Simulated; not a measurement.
# Bi2Na6, a composed functional: a self-consistent calculation at fixed positions

Program: an electronic-structure code (development build), plane waves with its own PAW datasets. The cell is strained, with displaced atoms. It was generated, and needn't be a real material.

## Input

Lengths are in Å, energies in eV and positions fractional. Keys for the starting density, mixing and convergence are left out.

```yaml
crystal:
  lattice:
    - [5.417247, -0.151296, -0.065148]
    - [-2.83965, 5.019267, -0.087737]
    - [-0.115455, -0.246199, 10.100344]
  atoms:
    - { symbol: Bi, position: [0.320264, 0.624937, 0.249565] }
    - { symbol: Bi, position: [0.617322, 0.362087, 0.72454] }
    - { symbol: Na, position: [0.953159, 0.979878, 0.217381] }
    - { symbol: Na, position: [0.970868, 0.940907, 0.732878] }
    - { symbol: Na, position: [0.361979, 0.707644, 0.580767] }
    - { symbol: Na, position: [0.651824, 0.331036, 0.083397] }
    - { symbol: Na, position: [0.296971, 0.652187, 0.884697] }
    - { symbol: Na, position: [0.684487, 0.339391, 0.417172] }
kpoints:
  mp_grid: { grid: [4, 4, 2], shift: [0.0, 0.5, 0.5] }
magnetization:
  spin_polarized: false
scf:
  occupations: { method: fermi_dirac, width: 0.0179 }
  lower_state_search: "off"
hamiltonian:
  pseudopotentials: { kind: paw }
  xc: { exchange: { rpw86: 0.71, b88: 0.29 }, correlation: pbe }
basis:
  ecutwfc: 420
```

## Result

- Free energy: -33903.1641 eV per cell, -4237.8955 eV per atom (its zero depends on the PAW datasets)
- Energy extrapolated to zero smearing: -33903.1641 eV per cell
- Valence electrons: 84
- k-points at the start of the run: 16
- Spin: not polarised

Electrons near each atom are the smooth valence density's integral over a sphere (radii in Å: Bi 1.40, Na 1.40). The spheres may overlap, only waves up to 11 Å⁻¹ are summed, and the values aren't ionic charges.

| Atom | Electrons |
|---|---|
| Bi 1 | 12.89 |
| Bi 2 | 12.93 |
| Na 3 | 8.27 |
| Na 4 | 8.31 |
| Na 5 | 8.23 |
| Na 6 | 8.20 |
| Na 7 | 8.20 |
| Na 8 | 8.22 |

Long-wave Fourier components of the smooth valence density, as its integral over the cell times exp(-iG·r), in electrons:

| h k l | d, Å | Re | Im |
|---|---|---|---|
| 0 0 1 | 10.089 | -2.50 | 1.22 |
| 0 0 2 | 5.045 | -25.1 | -7.50 |
| 0 1 0 | 4.934 | -15.5 | 3.60 |
| 1 -1 0 | 4.858 | -5.90 | -1.74 |
| 1 0 0 | 4.637 | -13.1 | 1.05 |
| 0 1 -1 | 4.521 | 0.26 | -1.01 |
| 1 -1 1 | 4.380 | 12.2 | 2.75 |
| 1 -1 -1 | 4.375 | -8.47 | -1.29 |
| 0 1 1 | 4.348 | 0.77 | -0.28 |
| 1 0 -1 | 4.287 | 5.58 | 1.20 |
| 1 0 1 | 4.143 | 1.38 | -4.94 |
| 0 1 -2 | 3.618 | -4.12 | -0.01 |
| 1 -1 2 | 3.502 | -19.6 | -7.91 |
| 1 -1 -2 | 3.497 | -12.2 | 3.73 |

This state isn't known to be the ground state.
